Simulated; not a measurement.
# Y2Mn2O6, r2SCAN: a self-consistent calculation at fixed positions

Program: an electronic-structure code (development build), plane waves with its own PAW datasets. The cell matches entry 2300162 of the Crystallography Open Database, at 1.036 times its volume per atom.

## Input

Lengths are in Å, energies in eV and positions fractional. Keys for the starting density, mixing and convergence are left out.

```yaml
crystal:
  lattice:
    - [3.67365589, 0.0, 0.0]
    - [-1.836833, 3.18148187, 0.0]
    - [0.0, 0.0, 11.48969373]
  atoms:
    - { symbol: "Y", position: [0.0, 0.0, 0.0] }
    - { symbol: "Y", position: [0.0, 0.0, 0.5] }
    - { symbol: Mn, position: [0.33333, 0.66667, 0.25] }
    - { symbol: Mn, position: [0.66666, 0.33333, 0.75] }
    - { symbol: O, position: [0.0, 0.0, 0.25] }
    - { symbol: O, position: [0.0, 0.0, 0.75] }
    - { symbol: O, position: [0.33333, 0.66667, 0.08707] }
    - { symbol: O, position: [0.66666, 0.33333, 0.58707] }
    - { symbol: O, position: [0.33333, 0.66667, 0.41293] }
    - { symbol: O, position: [0.66667, 0.33334, 0.91293] }
kpoints:
  mp_grid: { grid: [6, 6, 2], shift: [0.0, 0.0, 0.5] }
magnetization:
  spin_polarized: false
scf:
  occupations: { method: fermi_dirac }
  lower_state_search: "off"
hamiltonian:
  pseudopotentials: { kind: paw }
  xc: r2scan
basis:
  ecutwfc: 500
```

## Result

- Free energy: -18946.4426 eV per cell, -1894.6443 eV per atom (its zero depends on the PAW datasets)
- Energy extrapolated to zero smearing: -18946.1489 eV per cell
- Valence electrons: 88
- k-points at the start of the run: 7
- Spin: not polarised

Electrons near each atom are the smooth valence density's integral over a sphere (radii in Å: Y 1.40, Mn 1.40, O 0.95). The spheres may overlap, only waves up to 11 Å⁻¹ are summed, and the values aren't ionic charges.

| Atom | Electrons |
|---|---|
| Y 1 | 8.82 |
| Y 2 | 8.82 |
| Mn 3 | 14.84 |
| Mn 4 | 14.84 |
| O 5 | 5.58 |
| O 6 | 5.58 |
| O 7 | 5.76 |
| O 8 | 5.76 |
| O 9 | 5.76 |
| O 10 | 5.76 |

Long-wave Fourier components of the smooth valence density, as its integral over the cell times exp(-iG·r), in electrons:

| h k l | d, Å | Re | Im |
|---|---|---|---|
| 0 0 2 | 5.745 | -10.2 | 0.00 |
| 0 1 0 | 3.182 | 0.40 | 0.00 |
| 1 0 0 | 3.182 | 0.40 | 0.00 |
| 1 -1 0 | 3.182 | 0.40 | 0.00 |
| 0 1 1 | 3.066 | 26.4 | 0.00 |
| 0 1 -1 | 3.066 | -26.4 | 0.00 |
| 1 0 1 | 3.066 | -26.4 | 0.00 |
| 1 0 -1 | 3.066 | 26.4 | 0.00 |
| 1 -1 1 | 3.066 | 26.4 | 0.00 |
| 1 -1 -1 | 3.066 | -26.4 | 0.00 |
| 0 0 4 | 2.872 | 28.4 | 0.00 |
| 0 1 2 | 2.783 | 6.88 | 0.00 |
| 0 1 -2 | 2.783 | 6.88 | 0.00 |
| 1 0 2 | 2.783 | 6.88 | 0.00 |

This state isn't known to be the ground state.
